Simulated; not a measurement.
# Yb4B8Li4, a composed functional: a self-consistent calculation at fixed positions

Program: an electronic-structure code (development build), plane waves with its own PAW datasets. The cell is a known structure type with other elements put in, at an estimated volume. It was generated, and needn't be a real material.

## Input

Lengths are in Å, energies in eV and positions fractional. Keys for the starting density, mixing and convergence are left out.

```yaml
crystal:
  lattice:
    - [6.910814, 0.0, 0.0]
    - [0.0, 3.379587, 0.0]
    - [0.0, 0.0, 9.161028]
  atoms:
    - { symbol: Yb, position: [0.13469, 0.25, 0.36364] }
    - { symbol: Yb, position: [0.36531, 0.75, 0.86364] }
    - { symbol: Yb, position: [0.63469, 0.25, 0.13636] }
    - { symbol: Yb, position: [0.86531, 0.75, 0.63636] }
    - { symbol: B, position: [0.15428, 0.25, 0.68111] }
    - { symbol: B, position: [0.34572, 0.75, 0.18111] }
    - { symbol: B, position: [0.65428, 0.25, 0.81889] }
    - { symbol: B, position: [0.84572, 0.75, 0.31889] }
    - { symbol: B, position: [0.23285, 0.25, 0.06243] }
    - { symbol: B, position: [0.26715, 0.75, 0.56243] }
    - { symbol: B, position: [0.73285, 0.25, 0.43757] }
    - { symbol: B, position: [0.76715, 0.75, 0.93757] }
    - { symbol: Li, position: [0.489, 0.25, 0.6113] }
    - { symbol: Li, position: [0.011, 0.75, 0.1113] }
    - { symbol: Li, position: [0.989, 0.25, 0.8887] }
    - { symbol: Li, position: [0.511, 0.75, 0.3887] }
kpoints:
  mp_grid: { grid: [3, 5, 2], shift: [0.5, 0.5, 0.5] }
magnetization:
  spin_polarized: false
scf:
  occupations: { method: fermi_dirac }
  lower_state_search: standard
hamiltonian:
  pseudopotentials: { kind: paw }
  xc: { exchange: r2scan, correlation: pbe }
basis:
  ecutwfc: 500
```

## Result

- Free energy: -57285.0404 eV per cell, -3580.3150 eV per atom (its zero depends on the PAW datasets)
- Energy extrapolated to zero smearing: -57284.7320 eV per cell
- Valence electrons: 132
- k-points at the start of the run: 6
- Spin: not polarised

Electrons near each atom are the smooth valence density's integral over a sphere (radii in Å: Yb 1.40, B 1.15, Li 1.40). The spheres may overlap, only waves up to 11 Å⁻¹ are summed, and the values aren't ionic charges.

| Atom | Electrons |
|---|---|
| Yb 1 | 22.07 |
| Yb 2 | 22.07 |
| Yb 3 | 22.07 |
| Yb 4 | 22.07 |
| B 5 | 2.56 |
| B 6 | 2.56 |
| B 7 | 2.56 |
| B 8 | 2.56 |
| B 9 | 2.54 |
| B 10 | 2.54 |
| B 11 | 2.54 |
| B 12 | 2.54 |
| Li 13 | 3.23 |
| Li 14 | 3.23 |
| Li 15 | 3.23 |
| Li 16 | 3.23 |

Long-wave Fourier components of the smooth valence density, as its integral over the cell times exp(-iG·r), in electrons:

| h k l | d, Å | Re | Im |
|---|---|---|---|
| 1 0 1 | 5.517 | -30.1 | 0.00 |
| 1 0 -1 | 5.517 | -30.1 | 0.00 |
| 0 0 2 | 4.580 | -9.14 | 0.00 |
| 1 0 2 | 3.818 | 44.4 | 0.00 |
| 1 0 -2 | 3.818 | -44.4 | 0.00 |
| 2 0 0 | 3.455 | -9.40 | 0.00 |
| 2 0 1 | 3.233 | -47.3 | 0.00 |
| 2 0 -1 | 3.233 | 47.3 | 0.00 |
| 0 1 1 | 3.171 | -42.6 | 0.00 |
| 0 1 -1 | 3.171 | 42.6 | 0.00 |
| 1 1 1 | 2.882 | 28.7 | 0.00 |
| 1 1 -1 | 2.882 | 28.7 | 0.00 |
| 1 -1 1 | 2.882 | -28.7 | 0.00 |
| 1 -1 -1 | 2.882 | -28.7 | 0.00 |

This state isn't known to be the ground state.
